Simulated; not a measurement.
# TmNiGe, PBEsol +U with spin-orbit coupling: a self-consistent calculation at fixed positions

Program: an electronic-structure code (development build), plane waves with its own PAW datasets. The cell is a known structure type with other elements put in, at an estimated volume. It was generated, and needn't be a real material.

## Input

Lengths are in Å, energies in eV and positions fractional. Keys for the starting density, mixing and convergence are left out.

```yaml
crystal:
  lattice:
    - [0.0, 2.948351, 2.948351]
    - [2.948351, 0.0, 2.948351]
    - [2.948351, 2.948351, 0.0]
  atoms:
    - { symbol: Tm, position: [0.5, 0.5, 0.5] }
    - { symbol: Ni, position: [0.25, 0.25, 0.25] }
    - { symbol: Ge, position: [0.0, 0.0, 0.0] }
kpoints:
  mp_grid: { grid: [5, 5, 5], shift: [0.0, 0.0, 0.0] }
magnetization:
  noncollinear: true
  spin_orbit: true
scf:
  occupations: { method: fermi_dirac, width: 0.1063 }
hamiltonian:
  pseudopotentials: { kind: paw_fr }
  xc: pbesol
  hubbard:
    projectors: all-electron-ortho-atomic
    sites: [{ species: Ni, l: d, u_eff: 6.38 }]
basis:
  ecutwfc: 420
```

## Result

- Free energy: -22867.6653 eV per cell, -7622.5551 eV per atom (its zero depends on the PAW datasets)
- Energy extrapolated to zero smearing: -22867.4579 eV per cell
- Valence electrons: 55
- k-points at the start of the run: 10
- Spin: spinor wavefunctions, with every site's spin moment under 0.01 μB

Electrons near each atom are the smooth valence density's integral over a sphere (radii in Å: Tm 1.40, Ni 1.38, Ge 1.40). The spheres may overlap, only waves up to 11 Å⁻¹ are summed, and the values aren't ionic charges.

| Atom | Electrons |
|---|---|
| Tm 1 | 21.22 |
| Ni 2 | 18.30 |
| Ge 3 | 13.20 |

Eigenvalues of the Hubbard occupation matrices (spin and orbital together):

- Ni 2 3d: 0.90 0.90 0.90 0.90 0.90 0.90 0.92 0.92 0.92 0.92

Long-wave Fourier components of the smooth valence density, as the integral over the cell of the density times exp(-iG·r), in electrons:

| h k l | d, Å | Re | Im |
|---|---|---|---|
| 0 0 1 | 3.405 | -6.48 | -14.5 |
| 0 1 0 | 3.405 | -6.48 | -14.5 |
| 1 0 0 | 3.405 | -6.48 | -14.5 |
| 1 1 1 | 3.405 | -6.48 | 14.5 |
| 0 1 1 | 2.948 | 11.5 | 0.00 |
| 1 0 1 | 2.948 | 11.5 | 0.00 |
| 1 1 0 | 2.948 | 11.5 | 0.00 |
| 0 1 -1 | 2.085 | 30.4 | 0.00 |
| 1 0 -1 | 2.085 | 30.4 | 0.00 |
| 1 1 2 | 2.085 | 30.4 | 0.00 |
| 1 -1 0 | 2.085 | 30.4 | 0.00 |
| 1 2 1 | 2.085 | 30.4 | 0.00 |
| 2 1 1 | 2.085 | 30.4 | 0.00 |
| 0 1 2 | 1.778 | -3.61 | 9.42 |

A later search on this cell and these settings reached a lower state, so the state above isn't the ground state. An open f shell has many self-consistent states, and a run often ends in a higher one.
